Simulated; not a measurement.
# Ni2TaO3, HSE06: a self-consistent calculation at fixed positions

Program: an electronic-structure code (development build), plane waves with its own PAW datasets. The cell is a known structure type with other elements put in, at an estimated volume. It was generated, and needn't be a real material.

## Input

Lengths are in Å, energies in eV and positions fractional. Keys for the starting density, mixing and convergence are left out.

```yaml
crystal:
  lattice:
    - [2.628004, 4.551835, 0.0]
    - [-2.628004, 4.551835, 0.0]
    - [0.0, 0.0, 3.534297]
  atoms:
    - { symbol: Ni, position: [0.3333, 0.3334, 0.5], spin: 2.0 }
    - { symbol: Ni, position: [0.6666, 0.6667, 0.5], spin: -2.0 }
    - { symbol: Ta, position: [0.0, 0.0, 0.0], spin: 0.0 }
    - { symbol: O, position: [0.5, 0.5, 0.0], spin: 0.0 }
    - { symbol: O, position: [0.5, 0.0, 0.0], spin: 0.0 }
    - { symbol: O, position: [0.0, 0.5, 0.0], spin: 0.0 }
kpoints:
  mp_grid: { grid: [4, 4, 5], shift: [0, 0, 0] }
magnetization:
  spin_polarized: true
scf:
  occupations: { method: fermi_dirac, width: 0.1474 }
hamiltonian:
  pseudopotentials: { kind: paw }
  xc: hse06
basis:
  ecutwfc: 420
```

## Result

- Free energy: -23302.7996 eV per cell, -3883.7999 eV per atom (its zero depends on the PAW datasets)
- Energy extrapolated to zero smearing: -23302.7701 eV per cell
- Valence electrons: 67
- k-points at the start of the run: 30
- Spin: collinear
- Total spin moment of the cell: about 1.8 μB

Electrons near each atom are the smooth valence density's integral over a sphere (radii in Å: Ni 1.38, Ta 1.40, O 0.95). The spheres may overlap, only waves up to 11 Å⁻¹ are summed, and the values aren't ionic charges. The spin moments are the program's own, from other spheres that don't overlap.

| Atom | Electrons | Spin moment, μB |
|---|---|---|
| Ni 1 | 16.79 | 1.74 |
| Ni 2 | 16.79 | -1.71 |
| Ta 3 | 10.46 | 1.07 |
| O 4 | 5.54 | 0.03 |
| O 5 | 5.54 | 0.03 |
| O 6 | 5.54 | 0.03 |

Long-wave Fourier components of the smooth valence density, as its integral over the cell times exp(-iG·r), in electrons:

| h k l | d, Å | Re | Im |
|---|---|---|---|
| 0 1 0 | 4.552 | -11.7 | 0.01 |
| 1 0 0 | 4.552 | -11.7 | 0.00 |
| 1 1 0 | 4.552 | -11.7 | 0.00 |
| 0 0 1 | 3.534 | -6.52 | 0.03 |
| 0 1 1 | 2.792 | 14.4 | -0.01 |
| 0 1 -1 | 2.792 | 14.4 | 0.01 |
| 1 0 1 | 2.792 | 14.4 | 0.00 |
| 1 0 -1 | 2.792 | 14.4 | 0.01 |
| 1 1 1 | 2.792 | 14.4 | -0.01 |
| 1 1 -1 | 2.792 | 14.4 | 0.01 |
| 1 -1 0 | 2.628 | 26.6 | 0.02 |
| 1 2 0 | 2.628 | 26.6 | -0.01 |
| 2 1 0 | 2.628 | 26.6 | 0.01 |
| 0 2 0 | 2.276 | 3.59 | 0.00 |

This state isn't known to be the ground state.
